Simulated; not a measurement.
# S4Li2Nb2Cu2Sr2O4, PBE: a self-consistent calculation at fixed positions

Program: an electronic-structure code (development build), plane waves with its own PAW datasets. The cell is a stack of two films. It was generated, and needn't be a real material.

## Input

Lengths are in Å, energies in eV and positions fractional. Keys for the starting density, mixing and convergence are left out.

```yaml
crystal:
  lattice:
    - [3.308723, -0.016531, 0.014699]
    - [1.640044, 2.862234, 0.006304]
    - [0.118401, -0.009724, 26.901984]
  atoms:
    - { symbol: S, position: [0.10903, 0.807127, 0.271691] }
    - { symbol: S, position: [0.406911, 0.157311, 0.030236] }
    - { symbol: S, position: [0.122874, 0.822658, 0.390872] }
    - { symbol: S, position: [0.425253, 0.131504, 0.148871] }
    - { symbol: Li, position: [0.77295, 0.501008, 0.209349] }
    - { symbol: Li, position: [0.795062, 0.495639, 0.452916] }
    - { symbol: Nb, position: [0.754385, 0.497226, 0.329455] }
    - { symbol: Nb, position: [0.761467, 0.495467, 0.088378] }
    - { symbol: Cu, position: [0.227063, 0.81741, 0.543497] }
    - { symbol: Cu, position: [0.554523, 0.127274, 0.781045] }
    - { symbol: Sr, position: [0.881155, 0.489531, 0.899184] }
    - { symbol: Sr, position: [0.889924, 0.46264, 0.660317] }
    - { symbol: O, position: [0.245177, 0.799557, 0.938402] }
    - { symbol: O, position: [0.55411, 0.141491, 0.70051] }
    - { symbol: O, position: [0.242999, 0.792782, 0.622497] }
    - { symbol: O, position: [0.55907, 0.146175, 0.860178] }
kpoints:
  mp_grid: { grid: [6, 6, 1], shift: [0.5, 0.0, 0.5] }
magnetization:
  spin_polarized: false
scf:
  occupations: { method: fermi_dirac }
  lower_state_search: "off"
hamiltonian:
  pseudopotentials: { kind: paw }
  xc: pbe
basis:
  ecutwfc: 420
```

## Result

- Free energy: -35733.7023 eV per cell, -2233.3564 eV per atom (its zero depends on the PAW datasets)
- Energy extrapolated to zero smearing: -35733.4796 eV per cell
- Valence electrons: 138
- k-points at the start of the run: 18
- Spin: not polarised

Electrons near each atom are the smooth valence density's integral over a sphere (radii in Å: S 1.32, Li 1.40, Nb 1.40, Cu 1.40, Sr 1.40, O 0.95). The spheres may overlap, only waves up to 11 Å⁻¹ are summed, and the values aren't ionic charges.

| Atom | Electrons |
|---|---|
| S 1 | 5.59 |
| S 2 | 5.38 |
| S 3 | 5.51 |
| S 4 | 5.55 |
| Li 5 | 2.92 |
| Li 6 | 2.63 |
| Nb 7 | 11.50 |
| Nb 8 | 11.48 |
| Cu 9 | 18.02 |
| Cu 10 | 18.04 |
| Sr 11 | 8.82 |
| Sr 12 | 8.86 |
| O 13 | 5.56 |
| O 14 | 5.61 |
| O 15 | 5.65 |
| O 16 | 5.63 |

Long-wave Fourier components of the smooth valence density, as its integral over the cell times exp(-iG·r), in electrons:

| h k l | d, Å | Re | Im |
|---|---|---|---|
| 0 0 1 | 26.901 | -1.98 | 17.3 |
| 0 0 2 | 13.451 | -6.14 | -2.48 |
| 0 0 3 | 8.967 | 0.64 | 1.15 |
| 0 0 4 | 6.725 | -10.3 | -24.2 |
| 0 0 5 | 5.380 | -14.1 | 15.6 |
| 0 0 6 | 4.484 | -6.72 | -2.84 |
| 0 0 7 | 3.843 | -18.0 | 7.37 |
| 0 0 8 | 3.363 | -12.5 | -25.9 |
| 0 0 9 | 2.989 | 28.7 | 10.1 |
| 1 0 0 | 2.879 | -11.6 | 1.54 |
| 0 1 0 | 2.870 | 3.23 | 3.31 |
| 1 0 1 | 2.865 | -5.57 | -0.38 |
| 1 0 -1 | 2.860 | -14.5 | 31.9 |
| 0 1 -1 | 2.854 | -14.0 | -38.5 |

This state isn't known to be the ground state.
